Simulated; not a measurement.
# Au2Sc2, PBEsol: a self-consistent calculation at fixed positions

Program: an electronic-structure code (development build), plane waves with its own PAW datasets. The cell is a crystal's, with a point defect. It was generated, and needn't be a real material.

## Input

Lengths are in Å, energies in eV and positions fractional. Keys for the starting density, mixing and convergence are left out.

```yaml
crystal:
  lattice:
    - [6.619754, 0.005768, -0.03202]
    - [0.002884, 3.354554, 0.003215]
    - [-0.01601, 0.003215, 3.30672]
  atoms:
    - { symbol: Au, position: [0.227697, 0.502002, 0.465098] }
    - { symbol: Sc, position: [0.751155, 0.556651, 0.570674] }
    - { symbol: Au, position: [0.004909, 0.005942, 0.992743] }
    - { symbol: Sc, position: [0.484287, 0.021722, 0.049143] }
kpoints:
  mp_grid: { grid: [3, 5, 5], shift: [0.0, 0.0, 0.0] }
magnetization:
  spin_polarized: false
scf:
  occupations: { method: fermi_dirac }
  lower_state_search: "off"
hamiltonian:
  pseudopotentials: { kind: paw }
  xc: pbesol
basis:
  ecutwfc: 420
```

## Result

- Free energy: -30238.4727 eV per cell, -7559.6182 eV per atom (its zero depends on the PAW datasets)
- Energy extrapolated to zero smearing: -30238.3986 eV per cell
- Valence electrons: 60
- k-points at the start of the run: 38
- Spin: not polarised

Electrons near each atom are the smooth valence density's integral over a sphere (radii in Å: Au 1.40, Sc 1.40). The spheres may overlap, only waves up to 11 Å⁻¹ are summed, and the values aren't ionic charges.

| Atom | Electrons |
|---|---|
| Au 1 | 17.97 |
| Sc 2 | 9.72 |
| Au 3 | 17.98 |
| Sc 4 | 9.70 |

Long-wave Fourier components of the smooth valence density, as its integral over the cell times exp(-iG·r), in electrons:

| h k l | d, Å | Re | Im |
|---|---|---|---|
| 1 0 0 | 6.620 | 9.95 | -8.77 |
| 0 1 0 | 3.354 | 0.36 | 1.15 |
| 2 0 0 | 3.310 | 0.32 | -2.74 |
| 0 0 1 | 3.307 | 0.63 | -1.33 |
| 1 1 0 | 2.994 | 1.66 | 5.19 |
| 1 -1 0 | 2.990 | 5.96 | 4.25 |
| 1 0 -1 | 2.970 | 9.44 | 2.53 |
| 1 0 1 | 2.947 | -1.32 | 6.72 |
| 2 1 0 | 2.358 | 27.2 | -0.01 |
| 0 1 1 | 2.357 | 25.7 | -3.76 |
| 2 -1 0 | 2.354 | 26.9 | 5.67 |
| 0 1 -1 | 2.353 | 27.4 | -1.52 |
| 2 0 -1 | 2.351 | 26.7 | 4.07 |
| 2 0 1 | 2.328 | 25.9 | 1.37 |

This state isn't known to be the ground state.
